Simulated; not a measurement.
# Ni3Cr3P3, r2SCAN: a self-consistent calculation at fixed positions

Program: an electronic-structure code (development build), plane waves with its own PAW datasets. The cell is a known structure type with other elements put in, then strained and with its atoms displaced. It was generated, and needn't be a real material.

## Input

Lengths are in Å, energies in eV and positions fractional. Keys for the starting density, mixing and convergence are left out.

```yaml
crystal:
  lattice:
    - [6.083617, -0.030588, -0.002415]
    - [-3.068298, 5.277219, 0.000608]
    - [-0.001446, -0.000414, 3.684343]
  atoms:
    - { symbol: Ni, position: [0.227801, 0.97644, 0.064807] }
    - { symbol: Ni, position: [0.729611, 0.754248, 0.028145] }
    - { symbol: Ni, position: [0.995886, 0.284287, 0.97935] }
    - { symbol: Cr, position: [0.556601, 0.031849, 0.512296] }
    - { symbol: Cr, position: [0.470079, 0.451795, 0.514113] }
    - { symbol: Cr, position: [0.991889, 0.490015, 0.53709] }
    - { symbol: P, position: [0.050404, 0.032594, 0.426413] }
    - { symbol: P, position: [0.347777, 0.670273, 0.973969] }
    - { symbol: P, position: [0.645979, 0.319659, 0.928185] }
kpoints:
  mp_grid: { grid: [4, 4, 5], shift: [0.0, 0.0, 0.0] }
magnetization:
  spin_polarized: false
scf:
  occupations: { method: cold, width: 0.1435 }
  lower_state_search: "off"
hamiltonian:
  pseudopotentials: { kind: paw }
  xc: r2scan
basis:
  ecutwfc: 500
```

## Result

- Free energy: -29959.3204 eV per cell, -3328.8134 eV per atom (its zero depends on the PAW datasets)
- Energy extrapolated to zero smearing: -29959.3192 eV per cell
- Valence electrons: 111
- k-points at the start of the run: 42
- Spin: not polarised

Electrons near each atom are the smooth valence density's integral over a sphere (radii in Å: Ni 1.38, Cr 1.40, P 1.39). The spheres may overlap, only waves up to 11 Å⁻¹ are summed, and the values aren't ionic charges.

| Atom | Electrons |
|---|---|
| Ni 1 | 18.39 |
| Ni 2 | 18.00 |
| Ni 3 | 18.36 |
| Cr 4 | 13.50 |
| Cr 5 | 13.53 |
| Cr 6 | 13.68 |
| P 7 | 5.39 |
| P 8 | 5.09 |
| P 9 | 5.28 |

Long-wave Fourier components of the smooth valence density, as the integral over the cell of the density times exp(-iG·r), in electrons:

| h k l | d, Å | Re | Im |
|---|---|---|---|
| 1 -1 0 | 5.290 | 0.37 | 2.28 |
| 0 1 0 | 5.262 | 1.57 | -4.86 |
| 1 0 0 | 5.244 | 4.44 | 1.85 |
| 0 0 1 | 3.684 | 14.1 | -1.93 |
| 1 -2 0 | 3.052 | -15.1 | -30.7 |
| 2 -1 0 | 3.042 | -26.5 | 18.3 |
| 1 1 0 | 3.026 | -16.3 | -20.4 |
| 1 -1 -1 | 3.024 | 22.5 | 8.80 |
| 1 -1 1 | 3.022 | 9.47 | -3.64 |
| 0 1 -1 | 3.018 | 9.83 | 17.3 |
| 0 1 1 | 3.018 | 21.5 | -1.61 |
| 1 0 -1 | 3.016 | 22.9 | -0.92 |
| 1 0 1 | 3.014 | 15.0 | 0.11 |
| 2 -2 0 | 2.645 | 12.9 | -6.92 |

This state isn't known to be the ground state. Spin polarisation was switched off, and a magnetic state may lie much lower.
